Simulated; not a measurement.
# Rh6Zr2, PBE +U: a self-consistent calculation at fixed positions

Program: an electronic-structure code (development build), plane waves with its own PAW datasets. The cell is strained, with displaced atoms. It was generated, and needn't be a real material.

## Input

Lengths are in Å, energies in eV and positions fractional. Keys for the starting density, mixing and convergence are left out.

```yaml
crystal:
  lattice:
    - [3.8841, 0.002334, -3.874302]
    - [0.004627, 3.890895, 0.002293]
    - [3.869161, 0.00692, 3.859363]
  atoms:
    - { symbol: Rh, position: [0.274544, 0.488797, 0.732977] }
    - { symbol: Rh, position: [0.740097, 0.506343, 0.263497] }
    - { symbol: Rh, position: [0.980171, 0.002659, 0.511579] }
    - { symbol: Rh, position: [0.505061, 0.008443, 0.011058] }
    - { symbol: Rh, position: [0.253572, 0.498637, 0.240501] }
    - { symbol: Rh, position: [0.738368, 0.526883, 0.763194] }
    - { symbol: Zr, position: [0.98779, 0.010467, 0.986356] }
    - { symbol: Zr, position: [0.497792, 0.99474, 0.467074] }
kpoints:
  mp_grid: { grid: [4, 5, 4], shift: [0.5, 0.0, 0.5] }
magnetization:
  spin_polarized: true
  magnetic_field: -23.14
scf:
  occupations: { method: fermi_dirac }
hamiltonian:
  pseudopotentials: { kind: paw }
  xc: pbe
  hubbard:
    projectors: all-electron-ortho-atomic
    sites: [{ species: Rh, l: d, u_eff: 3.12 }]
basis:
  ecutwfc: 420
```

## Result

- Free energy: -46776.7854 eV per cell, -5847.0982 eV per atom (its zero depends on the PAW datasets)
- Energy extrapolated to zero smearing: -46776.6807 eV per cell
- Valence electrons: 126
- k-points at the start of the run: 40
- Spin: collinear, with every site's spin moment under 0.01 μB

Electrons near each atom are the smooth valence density's integral over a sphere (radii in Å: Rh 1.40, Zr 1.40). The spheres may overlap, only waves up to 11 Å⁻¹ are summed, and the values aren't ionic charges.

| Atom | Electrons |
|---|---|
| Rh 1 | 16.53 |
| Rh 2 | 16.65 |
| Rh 3 | 16.55 |
| Rh 4 | 16.67 |
| Rh 5 | 16.57 |
| Rh 6 | 16.62 |
| Zr 7 | 10.26 |
| Zr 8 | 10.46 |

Long-wave Fourier components of the smooth valence density, as its integral over the cell times exp(-iG·r), in electrons:

| h k l | d, Å | Re | Im |
|---|---|---|---|
| 1 0 0 | 5.486 | -4.72 | 3.00 |
| 0 0 1 | 5.465 | -0.57 | -1.14 |
| 0 1 0 | 3.891 | -10.2 | 0.52 |
| 1 0 1 | 3.877 | -10.6 | 2.34 |
| 1 0 -1 | 3.867 | -9.93 | -2.19 |
| 1 1 0 | 3.175 | 0.20 | 1.99 |
| 0 1 1 | 3.173 | -0.06 | -1.33 |
| 1 -1 0 | 3.172 | 6.51 | 2.50 |
| 0 1 -1 | 3.166 | 1.33 | -0.32 |
| 1 1 1 | 2.749 | -9.54 | 2.13 |
| 1 -1 -1 | 2.744 | -9.34 | -7.59 |
| 2 0 0 | 2.743 | -9.02 | 3.57 |
| 1 -1 1 | 2.743 | -9.56 | 4.86 |
| 1 1 -1 | 2.741 | -9.43 | -2.85 |

This state isn't known to be the ground state.
